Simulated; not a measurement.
# Br2N2Ti2, a composed functional: a self-consistent calculation at fixed positions

Program: an electronic-structure code (development build), plane waves with its own PAW datasets. The cell is a known structure type with other elements put in, at an estimated volume. It was generated, and needn't be a real material.

## Input

Lengths are in Å, energies in eV and positions fractional. Keys for the starting density, mixing and convergence are left out.

```yaml
crystal:
  lattice:
    - [4.053757, 0.0, 0.0]
    - [0.0, 3.354621, 0.0]
    - [0.0, 0.0, 8.034409]
  atoms:
    - { symbol: Br, position: [0.0, 0.0, 0.33] }
    - { symbol: Br, position: [0.5, 0.5, 0.67] }
    - { symbol: "N", position: [0.0, 0.0, 0.95] }
    - { symbol: "N", position: [0.5, 0.5, 0.05] }
    - { symbol: Ti, position: [0.0, 0.5, 0.1] }
    - { symbol: Ti, position: [0.5, 0.0, 0.9] }
kpoints:
  mp_grid: { grid: [5, 5, 3], shift: [0.0, 0.5, 0.0] }
magnetization:
  spin_polarized: false
scf:
  occupations: { method: fermi_dirac, width: 0.0225 }
  lower_state_search: "off"
hamiltonian:
  pseudopotentials: { kind: paw }
  xc: { exchange: r2scan, correlation: pbe }
basis:
  ecutwfc: 500
```

## Result

- Free energy: -11372.6216 eV per cell, -1895.4369 eV per atom (its zero depends on the PAW datasets)
- Energy extrapolated to zero smearing: -11372.6216 eV per cell
- Valence electrons: 48
- k-points at the start of the run: 18
- Spin: not polarised

Electrons near each atom are the smooth valence density's integral over a sphere (radii in Å: Br 1.40, N 1.02, Ti 1.40). The spheres may overlap, only waves up to 11 Å⁻¹ are summed, and the values aren't ionic charges.

| Atom | Electrons |
|---|---|
| Br 1 | 6.22 |
| Br 2 | 6.22 |
| N 3 | 4.97 |
| N 4 | 4.97 |
| Ti 5 | 11.31 |
| Ti 6 | 11.31 |

Long-wave Fourier components of the smooth valence density, as its integral over the cell times exp(-iG·r), in electrons:

| h k l | d, Å | Re | Im |
|---|---|---|---|
| 0 0 1 | 8.034 | 20.8 | 0.00 |
| 0 0 2 | 4.017 | 7.43 | 0.00 |
| 1 0 1 | 3.619 | 0.00 | -13.7 |
| 1 0 -1 | 3.619 | 0.00 | 13.7 |
| 0 1 1 | 3.096 | 0.00 | 5.39 |
| 0 1 -1 | 3.096 | 0.00 | -5.39 |
| 1 0 2 | 2.853 | 0.00 | -4.86 |
| 1 0 -2 | 2.853 | 0.00 | 4.86 |
| 0 0 3 | 2.678 | 4.27 | 0.00 |
| 1 1 0 | 2.584 | -2.38 | 0.00 |
| 1 -1 0 | 2.584 | -2.38 | 0.00 |
| 0 1 2 | 2.575 | 0.00 | 18.9 |
| 0 1 -2 | 2.575 | 0.00 | -18.9 |
| 1 1 1 | 2.460 | -5.99 | 0.00 |

This state isn't known to be the ground state.
